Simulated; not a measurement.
# Ag4Lu, PBE: a self-consistent calculation at fixed positions

Program: an electronic-structure code (development build), plane waves with its own PAW datasets. The cell is strained, with displaced atoms. It was generated, and needn't be a real material.

## Input

Lengths are in Å, energies in eV and positions fractional. Keys for the starting density, mixing and convergence are left out.

```yaml
crystal:
  lattice:
    - [0.161089, -0.047887, 4.320953]
    - [3.457522, -3.30773, 2.328075]
    - [3.350565, 3.361862, -2.069689]
  atoms:
    - { symbol: Ag, position: [0.327956, 0.848564, 0.51313] }
    - { symbol: Ag, position: [0.169294, 0.421997, 0.783154] }
    - { symbol: Ag, position: [0.696541, 0.197567, 0.392576] }
    - { symbol: Ag, position: [0.93614, 0.567695, 0.227389] }
    - { symbol: Lu, position: [0.902619, 0.032992, 0.940453] }
kpoints:
  mp_grid: { grid: [5, 4, 4], shift: [0.0, 0.0, 0.0] }
magnetization:
  spin_polarized: false
scf:
  occupations: { method: fermi_dirac, width: 0.0935 }
  lower_state_search: "off"
hamiltonian:
  pseudopotentials: { kind: paw }
  xc: pbe
basis:
  ecutwfc: 420
```

## Result

- Free energy: -45093.9874 eV per cell, -9018.7975 eV per atom (its zero depends on the PAW datasets)
- Energy extrapolated to zero smearing: -45093.9615 eV per cell
- Valence electrons: 101
- k-points at the start of the run: 42
- Spin: not polarised

Electrons near each atom are the smooth valence density's integral over a sphere (radii in Å: Ag 1.40, Lu 1.40). The spheres may overlap, only waves up to 11 Å⁻¹ are summed, and the values aren't ionic charges.

| Atom | Electrons |
|---|---|
| Ag 1 | 18.25 |
| Ag 2 | 18.16 |
| Ag 3 | 18.31 |
| Ag 4 | 18.14 |
| Lu 5 | 22.93 |

Long-wave Fourier components of the smooth valence density, as its integral over the cell times exp(-iG·r), in electrons:

| h k l | d, Å | Re | Im |
|---|---|---|---|
| 0 0 1 | 4.783 | -3.29 | -1.20 |
| 0 1 0 | 4.700 | 6.29 | -7.31 |
| 1 1 0 | 3.771 | 8.84 | 11.8 |
| 1 1 -1 | 3.652 | -0.03 | 12.2 |
| 1 0 0 | 3.574 | 23.9 | 4.84 |
| 1 0 -1 | 3.522 | 4.80 | 8.44 |
| 0 1 1 | 3.397 | 5.24 | -0.10 |
| 0 1 -1 | 3.310 | -3.23 | -9.88 |
| 1 2 0 | 2.557 | 56.2 | -10.4 |
| 1 1 1 | 2.555 | -4.64 | 13.5 |
| 1 2 -1 | 2.501 | 8.24 | 6.64 |
| 1 0 1 | 2.474 | 38.8 | 9.89 |
| 1 1 -2 | 2.447 | 48.9 | -25.1 |
| 1 0 -2 | 2.422 | 1.56 | -1.32 |

This state isn't known to be the ground state.
